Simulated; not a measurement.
# Ag4O8In4, a composed functional: a self-consistent calculation at fixed positions

Program: an electronic-structure code (development build), plane waves with its own PAW datasets. The cell is a slab in vacuum. It was generated, and needn't be a real material.

## Input

Lengths are in Å, energies in eV and positions fractional. Keys for the starting density, mixing and convergence are left out.

```yaml
crystal:
  lattice:
    - [3.239404, 0.0, 0.0]
    - [1.63409, -2.905735, 0.0]
    - [0.0, 0.0, 40.84008523]
  atoms:
    - { symbol: Ag, position: [0.860164, 0.876854, 0.26333942] }
    - { symbol: Ag, position: [0.445866, 0.57964, 0.41638417] }
    - { symbol: Ag, position: [0.046896, 0.327691, 0.56220533] }
    - { symbol: Ag, position: [0.656729, 0.028349, 0.7154107] }
    - { symbol: O, position: [0.817786, 0.900668, 0.31021102] }
    - { symbol: O, position: [0.471213, 0.557212, 0.46402748] }
    - { symbol: O, position: [0.057156, 0.296234, 0.617651] }
    - { symbol: O, position: [0.646246, 0.003059, 0.76357357] }
    - { symbol: O, position: [0.900452, 0.829621, 0.20812885] }
    - { symbol: O, position: [0.490303, 0.592639, 0.36333887] }
    - { symbol: O, position: [0.048703, 0.310486, 0.51464996] }
    - { symbol: O, position: [0.75336, 0.958089, 0.66775931] }
    - { symbol: In, position: [0.170242, 0.200566, 0.33798097] }
    - { symbol: In, position: [0.781239, 0.929063, 0.49042001] }
    - { symbol: In, position: [0.359764, 0.66358, 0.64157047] }
    - { symbol: In, position: [0.007173, 0.313782, 0.79187115] }
kpoints:
  mp_grid: { grid: [6, 6, 1], shift: [0.0, 0.0, 0.0] }
magnetization:
  spin_polarized: false
scf:
  occupations: { method: fermi_dirac, width: 0.0265 }
  lower_state_search: "off"
hamiltonian:
  pseudopotentials: { kind: paw }
  xc: { exchange: r2scan, correlation: pbe }
efield:
  axis: 3
  dipole_correction: true
basis:
  ecutwfc: 500
```

## Result

- Free energy: -57400.4186 eV per cell, -3587.5262 eV per atom (its zero depends on the PAW datasets)
- Energy extrapolated to zero smearing: -57400.4083 eV per cell
- Valence electrons: 176
- k-points at the start of the run: 20
- Spin: not polarised

Electrons near each atom are the smooth valence density's integral over a sphere (radii in Å: Ag 1.40, O 0.95, In 1.40). The spheres may overlap, only waves up to 11 Å⁻¹ are summed, and the values aren't ionic charges.

| Atom | Electrons |
|---|---|
| Ag 1 | 18.12 |
| Ag 2 | 18.18 |
| Ag 3 | 18.15 |
| Ag 4 | 18.32 |
| O 5 | 5.78 |
| O 6 | 5.78 |
| O 7 | 5.73 |
| O 8 | 5.73 |
| O 9 | 5.15 |
| O 10 | 5.73 |
| O 11 | 5.82 |
| O 12 | 5.80 |
| In 13 | 11.61 |
| In 14 | 11.68 |
| In 15 | 11.72 |
| In 16 | 11.40 |

Long-wave Fourier components of the smooth valence density, as its integral over the cell times exp(-iG·r), in electrons:

| h k l | d, Å | Re | Im |
|---|---|---|---|
| 0 0 1 | 40.840 | -87.3 | 6.64 |
| 0 0 2 | 20.420 | -27.2 | 3.57 |
| 0 0 3 | 13.613 | 15.0 | -4.49 |
| 0 0 4 | 10.210 | 22.9 | -4.89 |
| 0 0 5 | 8.168 | -2.86 | -0.82 |
| 0 0 6 | 6.807 | -9.21 | 5.82 |
| 0 0 7 | 5.834 | -3.12 | 6.27 |
| 0 0 8 | 5.105 | -0.85 | -7.72 |
| 0 0 9 | 4.538 | 5.63 | -4.12 |
| 0 0 10 | 4.084 | -2.00 | -2.91 |
| 0 0 11 | 3.713 | 7.31 | 13.3 |
| 0 0 12 | 3.403 | 4.47 | 11.8 |
| 0 0 13 | 3.142 | -37.5 | -45.3 |
| 0 0 14 | 2.917 | 34.7 | 35.9 |

This state isn't known to be the ground state.
